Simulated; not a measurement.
# Bi2La6, PBE: a self-consistent calculation at fixed positions

Program: an electronic-structure code (development build), plane waves with its own PAW datasets. The cell is a known structure type with other elements put in, at an estimated volume. It was generated, and needn't be a real material.

## Input

Lengths are in Å, energies in eV and positions fractional. Keys for the starting density, mixing and convergence are left out.

```yaml
crystal:
  lattice:
    - [2.945575, 5.101881, 0.0]
    - [-2.945575, 5.101881, 0.0]
    - [0.0, 0.0, 10.425372]
  atoms:
    - { symbol: Bi, position: [0.3333, 0.3334, 0.25] }
    - { symbol: Bi, position: [0.6666, 0.6667, 0.75] }
    - { symbol: La, position: [0.0, 0.0, 0.25] }
    - { symbol: La, position: [0.0, 0.0, 0.75] }
    - { symbol: La, position: [0.3333, 0.3334, 0.583] }
    - { symbol: La, position: [0.6666, 0.6667, 0.083] }
    - { symbol: La, position: [0.3333, 0.3334, 0.917] }
    - { symbol: La, position: [0.6667, 0.6667, 0.417] }
kpoints:
  mp_grid: { grid: [4, 4, 2], shift: [0.0, 0.0, 0.5] }
magnetization:
  spin_polarized: false
scf:
  occupations: { method: fermi_dirac, width: 0.0982 }
  lower_state_search: "off"
hamiltonian:
  pseudopotentials: { kind: paw }
  xc: pbe
basis:
  ecutwfc: 420
```

## Result

- Free energy: -62296.0850 eV per cell, -7787.0106 eV per atom (its zero depends on the PAW datasets)
- Energy extrapolated to zero smearing: -62295.8359 eV per cell
- Valence electrons: 96
- k-points at the start of the run: 16
- Spin: not polarised

Electrons near each atom are the smooth valence density's integral over a sphere (radii in Å: Bi 1.40, La 1.40). The spheres may overlap, only waves up to 11 Å⁻¹ are summed, and the values aren't ionic charges.

| Atom | Electrons |
|---|---|
| Bi 1 | 12.90 |
| Bi 2 | 12.90 |
| La 3 | 8.19 |
| La 4 | 8.19 |
| La 5 | 8.22 |
| La 6 | 8.22 |
| La 7 | 8.22 |
| La 8 | 8.22 |

Long-wave Fourier components of the smooth valence density, as its integral over the cell times exp(-iG·r), in electrons:

| h k l | d, Å | Re | Im |
|---|---|---|---|
| 0 0 2 | 5.213 | -23.6 | 0.00 |
| 0 1 0 | 5.102 | -11.7 | 0.01 |
| 1 0 0 | 5.102 | -11.7 | -0.01 |
| 1 1 0 | 5.102 | -11.7 | 0.00 |
| 0 1 1 | 4.583 | -7.61 | 0.00 |
| 0 1 -1 | 4.583 | 7.61 | 0.00 |
| 1 0 1 | 4.583 | -7.61 | -0.01 |
| 1 0 -1 | 4.583 | 7.60 | 0.00 |
| 1 1 1 | 4.583 | 7.61 | 0.00 |
| 1 1 -1 | 4.583 | -7.61 | 0.00 |
| 0 1 2 | 3.646 | -6.18 | 0.00 |
| 0 1 -2 | 3.646 | -6.18 | 0.00 |
| 1 0 2 | 3.646 | -6.18 | 0.00 |
| 1 0 -2 | 3.646 | -6.18 | 0.00 |

This state isn't known to be the ground state.
